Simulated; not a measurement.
# Lu2LaSi4Al6, r2SCAN: a self-consistent calculation at fixed positions

Program: an electronic-structure code (development build), plane waves with its own PAW datasets. The cell is disordered. It was generated, and needn't be a real material.

## Input

Lengths are in Å, energies in eV and positions fractional. Keys for the starting density, mixing and convergence are left out.

```yaml
crystal:
  lattice:
    - [6.494278, -0.506759, 0.305196]
    - [-0.346053, 6.299842, 0.983182]
    - [0.292164, 0.109855, 7.419939]
  atoms:
    - { symbol: Lu, position: [0.017992, 0.660177, 0.558888] }
    - { symbol: Lu, position: [0.801668, 0.540073, 0.187318] }
    - { symbol: La, position: [0.671415, 0.076284, 0.515928] }
    - { symbol: Si, position: [0.90526, 0.300728, 0.883346] }
    - { symbol: Si, position: [0.466934, 0.22703, 0.091701] }
    - { symbol: Si, position: [0.744776, 0.774878, 0.849814] }
    - { symbol: Si, position: [0.372864, 0.857032, 0.274582] }
    - { symbol: Al, position: [0.270663, 0.546597, 0.106741] }
    - { symbol: Al, position: [0.262031, 0.940557, 0.948237] }
    - { symbol: Al, position: [0.319835, 0.286945, 0.70856] }
    - { symbol: Al, position: [0.99544, 0.002159, 0.202506] }
    - { symbol: Al, position: [0.393638, 0.672522, 0.75711] }
    - { symbol: Al, position: [0.154333, 0.266143, 0.405982] }
kpoints:
  mp_grid: { grid: [3, 3, 3], shift: [0.0, 0.0, 0.0] }
magnetization:
  spin_polarized: false
scf:
  occupations: { method: fermi_dirac }
  lower_state_search: "off"
hamiltonian:
  pseudopotentials: { kind: paw }
  xc: r2scan
basis:
  ecutwfc: 500
```

## Result

- Free energy: -41548.0702 eV per cell, -3196.0054 eV per atom (its zero depends on the PAW datasets)
- Energy extrapolated to zero smearing: -41547.9513 eV per cell
- Valence electrons: 95
- k-points at the start of the run: 14
- Spin: not polarised

Electrons near each atom are the smooth valence density's integral over a sphere (radii in Å: Lu 1.40, La 1.40, Si 1.40, Al 1.40). The spheres may overlap, only waves up to 11 Å⁻¹ are summed, and the values aren't ionic charges.

| Atom | Electrons |
|---|---|
| Lu 1 | 22.79 |
| Lu 2 | 22.82 |
| La 3 | 8.23 |
| Si 4 | 2.89 |
| Si 5 | 3.20 |
| Si 6 | 3.17 |
| Si 7 | 3.26 |
| Al 8 | 2.17 |
| Al 9 | 2.21 |
| Al 10 | 2.05 |
| Al 11 | 2.04 |
| Al 12 | 2.21 |
| Al 13 | 2.04 |

Long-wave Fourier components of the smooth valence density, as its integral over the cell times exp(-iG·r), in electrons:

| h k l | d, Å | Re | Im |
|---|---|---|---|
| 0 0 1 | 7.281 | -12.8 | -11.8 |
| 1 0 0 | 6.434 | 23.3 | 19.2 |
| 0 1 0 | 6.235 | -24.1 | 19.4 |
| 0 1 1 | 5.219 | -5.17 | 1.14 |
| 1 0 1 | 5.101 | 0.48 | 6.01 |
| 1 -1 0 | 4.828 | -19.2 | -31.0 |
| 1 0 -1 | 4.582 | -28.9 | 3.40 |
| 0 1 -1 | 4.366 | -0.94 | -23.3 |
| 1 1 0 | 4.194 | -20.6 | 5.24 |
| 1 -1 -1 | 4.135 | 29.6 | 4.03 |
| 1 1 1 | 3.976 | -16.7 | -22.9 |
| 1 -1 1 | 3.921 | 0.55 | 0.33 |
| 0 0 2 | 3.640 | 3.23 | -25.4 |
| 0 1 2 | 3.421 | 20.6 | 22.7 |

This state isn't known to be the ground state.
